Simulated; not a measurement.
# Co2N4, PBEsol +U: a self-consistent calculation at fixed positions

Program: an electronic-structure code (development build), plane waves with its own PAW datasets. The cell is a known structure type with other elements put in, at an estimated volume. It was generated, and needn't be a real material.

## Input

Lengths are in Å, energies in eV and positions fractional. Keys for the starting density, mixing and convergence are left out.

```yaml
crystal:
  lattice:
    - [-2.122585, 2.122585, 2.458724]
    - [2.122585, -2.122585, 2.458724]
    - [2.122585, 2.122585, -2.458724]
  atoms:
    - { symbol: Co, position: [0.25, 0.25, 0.0], spin: 3, spin_axis: [0.29693, 0.8908, -0.34396] }
    - { symbol: Co, position: [0.75, 0.75, 0.0], spin: 3, spin_axis: [-0.6385, -0.21283, 0.73961] }
    - { symbol: "N", position: [0.1151, 0.6151, 0.7302] }
    - { symbol: "N", position: [0.6151, 0.8849, 0.5] }
    - { symbol: "N", position: [0.8849, 0.3849, 0.2698] }
    - { symbol: "N", position: [0.3849, 0.1151, 0.5] }
kpoints:
  mp_grid: { grid: [6, 6, 6], shift: [0.5, 0.5, 0.5] }
magnetization:
  noncollinear: true
  spin_orbit: false
scf:
  occupations: { method: gaussian, width: 0.2853 }
hamiltonian:
  pseudopotentials: { kind: paw }
  xc: pbesol
  hubbard:
    projectors: all-electron-ortho-atomic
    sites: [{ species: Co, l: d, u: 3.61, j: 0.99 }]
basis:
  ecutwfc: 420
```

## Result

- Free energy: -11692.0334 eV per cell, -1948.6722 eV per atom (its zero depends on the PAW datasets)
- Energy extrapolated to zero smearing: -11691.9891 eV per cell
- Valence electrons: 54
- k-points at the start of the run: 216
- Spin: spinor wavefunctions
- Total spin moment of the cell: about (-1.4, 2.8, 1.7) μB

Electrons near each atom are the smooth valence density's integral over a sphere (radii in Å: Co 1.39, N 1.02). The spheres may overlap, only waves up to 11 Å⁻¹ are summed, and the values aren't ionic charges. The spin moments are the program's own, under a smooth weight round each atom that overlaps its neighbours', so an atom can show some of a neighbour's spin and they needn't add up to the total.

| Atom | Electrons | Spin moment (x, y, z), μB |
|---|---|---|
| Co 1 | 17.36 | -0.75, 1.47, 0.86 |
| Co 2 | 17.36 | -0.74, 1.47, 0.86 |
| N 3 | 5.16 | -0.03, 0.05, 0.03 |
| N 4 | 5.16 | -0.03, 0.05, 0.03 |
| N 5 | 5.16 | -0.03, 0.05, 0.03 |
| N 6 | 5.16 | -0.03, 0.05, 0.03 |

Eigenvalues of the Hubbard occupation matrices (spin and orbital together):

- Co 1 3d: 0.27 0.27 0.37 0.89 0.93 0.93 0.93 0.94 0.95 0.95
- Co 2 3d: 0.27 0.27 0.37 0.89 0.93 0.93 0.93 0.94 0.95 0.95

Long-wave Fourier components of the smooth valence density, as its integral over the cell times exp(-iG·r), in electrons:

| h k l | d, Å | Re | Im |
|---|---|---|---|
| 0 0 1 | 3.002 | 17.8 | 0.00 |
| 1 -1 0 | 3.002 | 17.8 | 0.00 |
| 1 1 -1 | 2.459 | -11.5 | 0.00 |
| 1 -1 1 | 2.123 | 20.9 | 0.00 |
| 1 -1 -1 | 2.123 | 20.9 | 0.00 |
| 0 2 -1 | 1.902 | -22.3 | 0.00 |
| 1 1 0 | 1.902 | -22.3 | 0.00 |
| 1 1 -2 | 1.902 | -22.3 | 0.00 |
| 2 0 -1 | 1.902 | -22.3 | 0.00 |
| 0 1 1 | 1.771 | -4.34 | 0.00 |
| 0 1 -2 | 1.771 | 4.34 | 0.00 |
| 1 0 1 | 1.771 | 4.34 | 0.00 |
| 1 0 -2 | 1.771 | -4.34 | 0.00 |
| 1 -2 0 | 1.771 | 4.34 | 0.00 |

This state isn't known to be the ground state.
